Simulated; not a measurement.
# ZnAgH2Rh2, a composed functional: a self-consistent calculation at fixed positions

Program: an electronic-structure code (development build), plane waves with its own PAW datasets. The cell is a stack of two films. It was generated, and needn't be a real material.

## Input

Lengths are in Å, energies in eV and positions fractional. Keys for the starting density, mixing and convergence are left out.

```yaml
crystal:
  lattice:
    - [3.224279, 3.4e-05, 0.000129]
    - [4.0e-05, 3.848523, 0.000477]
    - [0.000295, 0.000915, 7.390724]
  atoms:
    - { symbol: Zn, position: [0.720575, 0.546464, 0.15034] }
    - { symbol: Ag, position: [0.218647, 0.0333, 0.150916] }
    - { symbol: H, position: [0.481164, 0.047964, 0.577505] }
    - { symbol: H, position: [0.985211, 0.54751, 0.886742] }
    - { symbol: Rh, position: [0.006824, 0.061477, 0.418678] }
    - { symbol: Rh, position: [0.484665, 0.565982, 0.71584] }
kpoints:
  mp_grid: { grid: [6, 5, 3], shift: [0.5, 0.5, 0.0] }
magnetization:
  spin_polarized: false
scf:
  occupations: { method: gaussian, width: 0.0962 }
  lower_state_search: "off"
hamiltonian:
  pseudopotentials: { kind: paw }
  xc: { exchange: r2scan, correlation: pbe }
basis:
  ecutwfc: 500
```

## Result

- Free energy: -23783.9619 eV per cell, -3963.9936 eV per atom (its zero depends on the PAW datasets)
- Energy extrapolated to zero smearing: -23783.9499 eV per cell
- Valence electrons: 67
- k-points at the start of the run: 45
- Spin: not polarised

Electrons near each atom are the smooth valence density's integral over a sphere (radii in Å: Zn 1.40, Ag 1.40, H 0.66, Rh 1.40). The spheres may overlap, only waves up to 11 Å⁻¹ are summed, and the values aren't ionic charges.

| Atom | Electrons |
|---|---|
| Zn 1 | 11.33 |
| Ag 2 | 18.70 |
| H 3 | 0.60 |
| H 4 | 0.57 |
| Rh 5 | 16.36 |
| Rh 6 | 15.74 |

Long-wave Fourier components of the smooth valence density, as its integral over the cell times exp(-iG·r), in electrons:

| h k l | d, Å | Re | Im |
|---|---|---|---|
| 0 0 1 | 7.391 | -0.33 | -14.6 |
| 0 1 0 | 3.849 | 5.37 | 0.03 |
| 0 0 2 | 3.695 | -11.9 | -16.7 |
| 0 1 1 | 3.414 | -12.6 | -16.9 |
| 0 1 -1 | 3.413 | 1.52 | 23.0 |
| 1 0 0 | 3.224 | 1.12 | -5.96 |
| 1 0 1 | 2.955 | -7.91 | -17.6 |
| 1 0 -1 | 2.955 | -2.86 | 14.5 |
| 0 1 2 | 2.666 | 15.8 | 1.31 |
| 0 1 -2 | 2.665 | 7.27 | -12.1 |
| 1 1 0 | 2.472 | 14.5 | -24.4 |
| 1 -1 0 | 2.471 | 22.8 | -9.51 |
| 0 0 3 | 2.464 | -12.8 | -20.3 |
| 1 0 2 | 2.430 | 8.86 | 12.9 |

This state isn't known to be the ground state.
